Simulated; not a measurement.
# Sb2I6Br, PBE: a self-consistent calculation at fixed positions

Program: an electronic-structure code (development build), plane waves with its own PAW datasets. The cell is a crystal's, with a point defect. It was generated, and needn't be a real material.

## Input

Lengths are in Å, energies in eV and positions fractional. Keys for the starting density, mixing and convergence are left out.

```yaml
crystal:
  lattice:
    - [3.846842, 6.752091, 0.055286]
    - [-3.703752, 6.669477, -0.037271]
    - [0.038508, -4.464169, 6.768162]
  atoms:
    - { symbol: Sb, position: [0.1961, 0.174533, 0.545725] }
    - { symbol: Sb, position: [0.845447, 0.804868, 0.460902] }
    - { symbol: I, position: [0.413744, 0.066512, 0.247998] }
    - { symbol: I, position: [0.761417, 0.424473, 0.269427] }
    - { symbol: I, position: [0.079286, 0.72445, 0.231156] }
    - { symbol: I, position: [0.557548, 0.899775, 0.739088] }
    - { symbol: I, position: [0.272, 0.562061, 0.765134] }
    - { symbol: I, position: [0.893046, 0.262965, 0.747783] }
    - { symbol: Br, position: [0.108714, 0.932852, 0.032787] }
kpoints:
  mp_grid: { grid: [3, 3, 3], shift: [0.5, 0.5, 0.5] }
magnetization:
  spin_polarized: false
scf:
  occupations: { method: fermi_dirac }
  lower_state_search: "off"
hamiltonian:
  pseudopotentials: { kind: paw }
  xc: pbe
basis:
  ecutwfc: 420
```

## Result

- Free energy: -60829.0800 eV per cell, -6758.7867 eV per atom (its zero depends on the PAW datasets)
- Energy extrapolated to zero smearing: -60829.0065 eV per cell
- Valence electrons: 139
- k-points at the start of the run: 14
- Spin: not polarised

Electrons near each atom are the smooth valence density's integral over a sphere (radii in Å: Sb 1.40, I 1.40, Br 1.40). The spheres may overlap, only waves up to 11 Å⁻¹ are summed, and the values aren't ionic charges.

| Atom | Electrons |
|---|---|
| Sb 1 | 12.89 |
| Sb 2 | 12.88 |
| I 3 | 15.07 |
| I 4 | 15.08 |
| I 5 | 15.07 |
| I 6 | 15.08 |
| I 7 | 15.09 |
| I 8 | 15.05 |
| Br 9 | 6.19 |

Long-wave Fourier components of the smooth valence density, as its integral over the cell times exp(-iG·r), in electrons:

| h k l | d, Å | Re | Im |
|---|---|---|---|
| 0 0 1 | 6.773 | -19.2 | -0.50 |
| 1 1 -1 | 6.367 | 15.5 | -1.28 |
| 1 0 0 | 6.355 | 13.1 | -5.14 |
| 0 1 0 | 6.170 | 10.3 | 4.32 |
| 1 1 0 | 5.605 | -12.9 | -5.18 |
| 0 1 -1 | 5.538 | -13.8 | 5.16 |
| 1 0 -1 | 5.500 | -9.95 | 0.33 |
| 1 0 1 | 4.080 | 0.16 | -11.3 |
| 1 1 -2 | 4.045 | 0.47 | 1.87 |
| 0 1 1 | 3.968 | 2.57 | 2.14 |
| 2 1 -1 | 3.885 | -8.49 | -9.73 |
| 1 2 -1 | 3.812 | -12.0 | -3.67 |
| 1 -1 0 | 3.774 | -16.1 | -6.57 |
| 0 1 -2 | 3.480 | 17.9 | 8.91 |

This state isn't known to be the ground state.
